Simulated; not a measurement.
# SrTiO6C2, PBEsol: a self-consistent calculation at fixed positions

Program: an electronic-structure code (development build), plane waves with its own PAW datasets. The cell is a known structure type with other elements put in, at an estimated volume. It was generated, and needn't be a real material.

## Input

Lengths are in Å, energies in eV and positions fractional. Keys for the starting density, mixing and convergence are left out.

```yaml
crystal:
  lattice:
    - [2.48505265, 4.30423524, 0.0]
    - [-2.48505265, 4.30423524, 0.0]
    - [0.0, -2.86948713, 5.56170317]
  atoms:
    - { symbol: Sr, position: [0.5, 0.5, 0.5] }
    - { symbol: Ti, position: [0.0, 0.0, 0.0] }
    - { symbol: O, position: [0.11149, 0.11149, 0.77337] }
    - { symbol: O, position: [0.55039, 0.11149, 0.77337] }
    - { symbol: O, position: [0.11149, 0.55039, 0.77337] }
    - { symbol: O, position: [0.44961, 0.88851, 0.22663] }
    - { symbol: O, position: [0.88851, 0.88851, 0.22663] }
    - { symbol: O, position: [0.88851, 0.44961, 0.22663] }
    - { symbol: C, position: [0.26081, 0.26081, 0.78243] }
    - { symbol: C, position: [0.73919, 0.73919, 0.21757] }
kpoints:
  mp_grid: { grid: [4, 4, 3], shift: [0.0, 0.0, 0.5] }
magnetization:
  spin_polarized: false
scf:
  occupations: { method: fermi_dirac }
hamiltonian:
  pseudopotentials: { kind: paw }
  xc: pbesol
basis:
  ecutwfc: 420
```

## Result

- Free energy: -9828.3275 eV per cell, -982.8327 eV per atom (its zero depends on the PAW datasets)
- Energy extrapolated to zero smearing: -9828.2228 eV per cell
- Valence electrons: 66
- k-points at the start of the run: 17
- Spin: not polarised

Electrons near each atom are the smooth valence density's integral over a sphere (radii in Å: Sr 1.40, Ti 1.40, O 0.95, C 1.06). The spheres may overlap, only waves up to 11 Å⁻¹ are summed, and the values aren't ionic charges.

| Atom | Electrons |
|---|---|
| Sr 1 | 7.92 |
| Ti 2 | 11.49 |
| O 3 | 6.02 |
| O 4 | 6.02 |
| O 5 | 6.02 |
| O 6 | 6.02 |
| O 7 | 6.02 |
| O 8 | 6.02 |
| C 9 | 6.32 |
| C 10 | 6.32 |

Long-wave Fourier components of the smooth valence density, as its integral over the cell times exp(-iG·r), in electrons:

| h k l | d, Å | Re | Im |
|---|---|---|---|
| 0 0 1 | 5.562 | 8.72 | 0.00 |
| 1 0 0 | 4.168 | 8.38 | 0.00 |
| 0 1 0 | 4.168 | 8.38 | 0.00 |
| 1 1 -1 | 4.168 | 8.38 | 0.00 |
| 1 0 -1 | 3.825 | 0.52 | 0.00 |
| 0 1 -1 | 3.825 | 0.52 | 0.00 |
| 1 1 0 | 3.825 | 0.52 | 0.00 |
| 1 0 1 | 2.995 | 25.2 | 0.00 |
| 0 1 1 | 2.995 | 25.2 | 0.00 |
| 1 1 -2 | 2.995 | 25.2 | 0.00 |
| 0 0 2 | 2.781 | -16.8 | 0.00 |
| 0 1 -2 | 2.637 | -5.34 | 0.00 |
| 1 0 -2 | 2.637 | -5.34 | 0.00 |
| 1 1 1 | 2.637 | -5.34 | 0.00 |

This state isn't known to be the ground state.
